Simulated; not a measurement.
# VGa11P12, LDA: a self-consistent calculation at fixed positions

Program: an electronic-structure code (development build), plane waves with its own PAW datasets. The cell is a crystal's, with a point defect. It was generated, and needn't be a real material.

## Input

Lengths are in Å, energies in eV and positions fractional. Keys for the starting density, mixing and convergence are left out.

```yaml
crystal:
  lattice:
    - [0.0, 5.45263623, 5.45263623]
    - [5.45263623, 0.0, 5.45263623]
    - [8.17895434, 8.17895434, 0.0]
  atoms:
    - { symbol: V, position: [0.0, 0.0, 0.0], spin: 1.0 }
    - { symbol: Ga, position: [0.0, 0.0, 0.333333333] }
    - { symbol: Ga, position: [0.0, 0.0, 0.666666667] }
    - { symbol: Ga, position: [0.0, 0.5, 0.0] }
    - { symbol: Ga, position: [0.0, 0.5, 0.333333333] }
    - { symbol: Ga, position: [0.0, 0.5, 0.666666667] }
    - { symbol: Ga, position: [0.5, 0.0, 0.0] }
    - { symbol: Ga, position: [0.5, 0.0, 0.333333333] }
    - { symbol: Ga, position: [0.5, 0.0, 0.666666667] }
    - { symbol: Ga, position: [0.5, 0.5, 0.0] }
    - { symbol: Ga, position: [0.5, 0.5, 0.333333333] }
    - { symbol: Ga, position: [0.5, 0.5, 0.666666667] }
    - { symbol: P, position: [0.125, 0.125, 0.083333333] }
    - { symbol: P, position: [0.125, 0.125, 0.416666667] }
    - { symbol: P, position: [0.125, 0.125, 0.75] }
    - { symbol: P, position: [0.125, 0.625, 0.083333333] }
    - { symbol: P, position: [0.125, 0.625, 0.416666667] }
    - { symbol: P, position: [0.125, 0.625, 0.75] }
    - { symbol: P, position: [0.625, 0.125, 0.083333333] }
    - { symbol: P, position: [0.625, 0.125, 0.416666667] }
    - { symbol: P, position: [0.625, 0.125, 0.75] }
    - { symbol: P, position: [0.625, 0.625, 0.083333333] }
    - { symbol: P, position: [0.625, 0.625, 0.416666667] }
    - { symbol: P, position: [0.625, 0.625, 0.75] }
kpoints:
  mp_grid: { grid: [3, 3, 2], shift: [0.0, 0.0, 0.0] }
magnetization:
  spin_polarized: true
scf:
  occupations: { method: fermi_dirac, width: 0.0244 }
hamiltonian:
  pseudopotentials: { kind: paw }
  xc: lda
basis:
  ecutwfc: 420
total_charge: 1
```

## Result

- Free energy: -52363.8552 eV per cell, -2181.8273 eV per atom (its zero depends on the PAW datasets)
- Energy extrapolated to zero smearing: -52363.8492 eV per cell
- Valence electrons: 215
- k-points at the start of the run: 8
- Spin: collinear

Electrons near each atom are the smooth valence density's integral over a sphere (radii in Å: V 1.40, Ga 1.40, P 1.39). The spheres may overlap, only waves up to 11 Å⁻¹ are summed, and the values aren't ionic charges. The spin moments are the program's own, from other spheres that don't overlap.

| Atom | Electrons | Spin moment, μB |
|---|---|---|
| V 1 | 12.27 | 1.02 |
| Ga 2 | 12.34 | 0.00 |
| Ga 3 | 12.34 | 0.00 |
| Ga 4 | 12.33 | 0.00 |
| Ga 5 | 12.35 | 0.00 |
| Ga 6 | 12.35 | 0.00 |
| Ga 7 | 12.33 | 0.00 |
| Ga 8 | 12.35 | 0.00 |
| Ga 9 | 12.35 | 0.00 |
| Ga 10 | 12.33 | 0.00 |
| Ga 11 | 12.35 | 0.00 |
| Ga 12 | 12.35 | 0.00 |
| P 13 | 4.63 | -0.03 |
| P 14 | 4.59 | -0.01 |
| P 15 | 4.65 | -0.03 |
| P 16 | 4.64 | -0.03 |
| P 17 | 4.60 | -0.01 |
| P 18 | 4.61 | -0.01 |
| P 19 | 4.64 | -0.03 |
| P 20 | 4.60 | -0.01 |
| P 21 | 4.61 | -0.01 |
| P 22 | 4.61 | 0.00 |
| P 23 | 4.60 | 0.00 |
| P 24 | 4.60 | 0.00 |

Long-wave Fourier components of the smooth valence density, as its integral over the cell times exp(-iG·r), in electrons:

| h k l | d, Å | Re | Im |
|---|---|---|---|
| 0 0 1 | 9.444 | -0.15 | 0.01 |
| 1 1 1 | 6.678 | -0.23 | -0.02 |
| 0 1 0 | 6.296 | -0.28 | 0.04 |
| 1 0 0 | 6.296 | -0.28 | 0.04 |
| 0 1 1 | 6.296 | -0.23 | 0.00 |
| 1 0 1 | 6.296 | -0.23 | 0.00 |
| 1 1 0 | 5.453 | -0.29 | 0.00 |
| 1 1 2 | 5.453 | -0.31 | -0.03 |
| 0 0 2 | 4.722 | -0.42 | 0.06 |
| 0 1 -1 | 4.581 | -0.39 | 0.01 |
| 1 0 -1 | 4.581 | -0.39 | 0.01 |
| 0 1 2 | 4.581 | -0.37 | 0.00 |
| 1 0 2 | 4.581 | -0.37 | 0.00 |
| 1 -1 0 | 3.856 | -0.51 | 0.00 |

This state isn't known to be the ground state.
